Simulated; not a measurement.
# Ag6K2Se4, r2SCAN: a self-consistent calculation at fixed positions

Program: an electronic-structure code (development build), plane waves with its own PAW datasets. The cell is a crystal's, with a point defect. It was generated, and needn't be a real material.

## Input

Lengths are in Å, energies in eV and positions fractional. Keys for the starting density, mixing and convergence are left out.

```yaml
crystal:
  lattice:
    - [-0.003417, 4.459865, -0.008048]
    - [8.486341, -2.236406, -0.024092]
    - [3.886204, 0.011563, -8.07242]
  atoms:
    - { symbol: Ag, position: [0.696733, 0.39731, 0.534554] }
    - { symbol: Ag, position: [0.362814, 0.642037, 0.432354] }
    - { symbol: K, position: [0.081259, 0.266767, 0.961904] }
    - { symbol: K, position: [0.807653, 0.71349, 0.050016] }
    - { symbol: Se, position: [0.513962, 0.177319, 0.369351] }
    - { symbol: Ag, position: [0.39109, 0.780269, 0.674098] }
    - { symbol: Se, position: [0.510139, 0.015975, 0.782382] }
    - { symbol: Ag, position: [0.484627, 0.983964, 0.247278] }
    - { symbol: Se, position: [0.237522, 0.384149, 0.301272] }
    - { symbol: Se, position: [0.798346, 0.554275, 0.745753] }
    - { symbol: Ag, position: [0.053878, 0.09661, 0.637779] }
    - { symbol: Ag, position: [0.960628, 0.853267, 0.427219] }
kpoints:
  mp_grid: { grid: [4, 3, 3], shift: [0.0, 0.0, 0.5] }
magnetization:
  spin_polarized: false
scf:
  occupations: { method: fermi_dirac }
  lower_state_search: "off"
hamiltonian:
  pseudopotentials: { kind: paw }
  xc: r2scan
basis:
  ecutwfc: 500
```

## Result

- Free energy: -70623.3436 eV per cell, -5885.2786 eV per atom (its zero depends on the PAW datasets)
- Energy extrapolated to zero smearing: -70623.3339 eV per cell
- Valence electrons: 196
- k-points at the start of the run: 19
- Spin: not polarised

Electrons near each atom are the smooth valence density's integral over a sphere (radii in Å: Ag 1.40, K 1.40, Se 1.40). The spheres may overlap, only waves up to 11 Å⁻¹ are summed, and the values aren't ionic charges.

| Atom | Electrons |
|---|---|
| Ag 1 | 17.93 |
| Ag 2 | 18.03 |
| K 3 | 7.82 |
| K 4 | 7.82 |
| Se 5 | 15.16 |
| Ag 6 | 18.01 |
| Se 7 | 15.13 |
| Ag 8 | 18.23 |
| Se 9 | 15.04 |
| Se 10 | 14.97 |
| Ag 11 | 18.08 |
| Ag 12 | 18.06 |

Long-wave Fourier components of the smooth valence density, as its integral over the cell times exp(-iG·r), in electrons:

| h k l | d, Å | Re | Im |
|---|---|---|---|
| 0 0 1 | 8.059 | -66.0 | 4.24 |
| 0 1 0 | 7.633 | 14.5 | 6.37 |
| 0 1 1 | 7.380 | -6.67 | -4.86 |
| 0 1 -1 | 4.624 | 12.7 | -4.04 |
| 0 1 2 | 4.457 | -19.8 | -1.70 |
| 1 -1 0 | 4.284 | -11.4 | -7.05 |
| 1 0 0 | 4.277 | -26.1 | -5.26 |
| 0 2 1 | 4.239 | 22.0 | 1.99 |
| 0 0 2 | 4.030 | -18.7 | 13.3 |
| 1 0 1 | 3.992 | -7.50 | 18.6 |
| 1 -1 -1 | 3.985 | -7.16 | 13.4 |
| 0 2 0 | 3.816 | 7.33 | -0.64 |
| 0 2 2 | 3.690 | -41.1 | 4.40 |
| 1 -1 1 | 3.609 | 4.65 | 3.48 |

This state isn't known to be the ground state.
